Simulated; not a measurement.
# F6YCs2Na, PBE: a self-consistent calculation at fixed positions

Program: an electronic-structure code (development build), plane waves with its own PAW datasets. The cell is strained, with displaced atoms. It was generated, and needn't be a real material.

## Input

Lengths are in Å, energies in eV and positions fractional. Keys for the starting density, mixing and convergence are left out.

```yaml
crystal:
  lattice:
    - [0.119322, 4.592293, 4.507014]
    - [4.63696, 0.181141, 4.445195]
    - [4.748278, 4.641791, 0.069823]
  atoms:
    - { symbol: F, position: [0.750581, 0.264417, 0.246225] }
    - { symbol: F, position: [0.243608, 0.738864, 0.254379] }
    - { symbol: F, position: [0.26498, 0.806423, 0.693505] }
    - { symbol: F, position: [0.727852, 0.263818, 0.737401] }
    - { symbol: F, position: [0.274304, 0.240212, 0.764845] }
    - { symbol: F, position: [0.748051, 0.747231, 0.248479] }
    - { symbol: "Y", position: [0.018594, 0.013571, 0.993577] }
    - { symbol: Cs, position: [0.245609, 0.271669, 0.228089] }
    - { symbol: Cs, position: [0.750749, 0.759819, 0.734976] }
    - { symbol: Na, position: [0.506929, 0.463896, 0.522107] }
kpoints:
  mp_grid: { grid: [4, 4, 4], shift: [0.0, 0.5, 0.5] }
magnetization:
  spin_polarized: false
scf:
  occupations: { method: fermi_dirac }
  lower_state_search: "off"
hamiltonian:
  pseudopotentials: { kind: paw }
  xc: pbe
basis:
  ecutwfc: 420
```

## Result

- Free energy: -21542.1742 eV per cell, -2154.2174 eV per atom (its zero depends on the PAW datasets)
- Energy extrapolated to zero smearing: -21542.1742 eV per cell
- Valence electrons: 80
- k-points at the start of the run: 32
- Spin: not polarised

Electrons near each atom are the smooth valence density's integral over a sphere (radii in Å: F 0.96, Y 1.40, Cs 1.40, Na 1.40). The spheres may overlap, only waves up to 11 Å⁻¹ are summed, and the values aren't ionic charges.

| Atom | Electrons |
|---|---|
| F 1 | 6.69 |
| F 2 | 6.70 |
| F 3 | 6.68 |
| F 4 | 6.70 |
| F 5 | 6.73 |
| F 6 | 6.68 |
| Y 7 | 8.79 |
| Cs 8 | 6.71 |
| Cs 9 | 6.71 |
| Na 10 | 8.73 |

Long-wave Fourier components of the smooth valence density, as its integral over the cell times exp(-iG·r), in electrons:

| h k l | d, Å | Re | Im |
|---|---|---|---|
| 1 1 1 | 5.373 | -1.62 | -1.46 |
| 0 0 1 | 5.261 | -1.76 | 0.95 |
| 1 0 0 | 5.194 | -2.14 | -0.45 |
| 0 1 0 | 5.096 | 0.71 | -2.71 |
| 0 1 1 | 4.628 | 17.1 | 0.78 |
| 1 0 1 | 4.521 | 16.8 | -4.43 |
| 1 1 0 | 4.440 | 16.3 | -1.12 |
| 1 1 2 | 3.319 | 8.20 | -4.43 |
| 2 1 1 | 3.215 | 8.04 | -3.43 |
| 1 2 1 | 3.205 | 7.97 | 4.91 |
| 1 0 -1 | 3.203 | 8.18 | 2.78 |
| 1 -1 0 | 3.156 | 7.50 | -5.61 |
| 0 1 -1 | 3.122 | 5.52 | -4.53 |
| 1 2 2 | 2.822 | -3.02 | -1.77 |

This state isn't known to be the ground state.
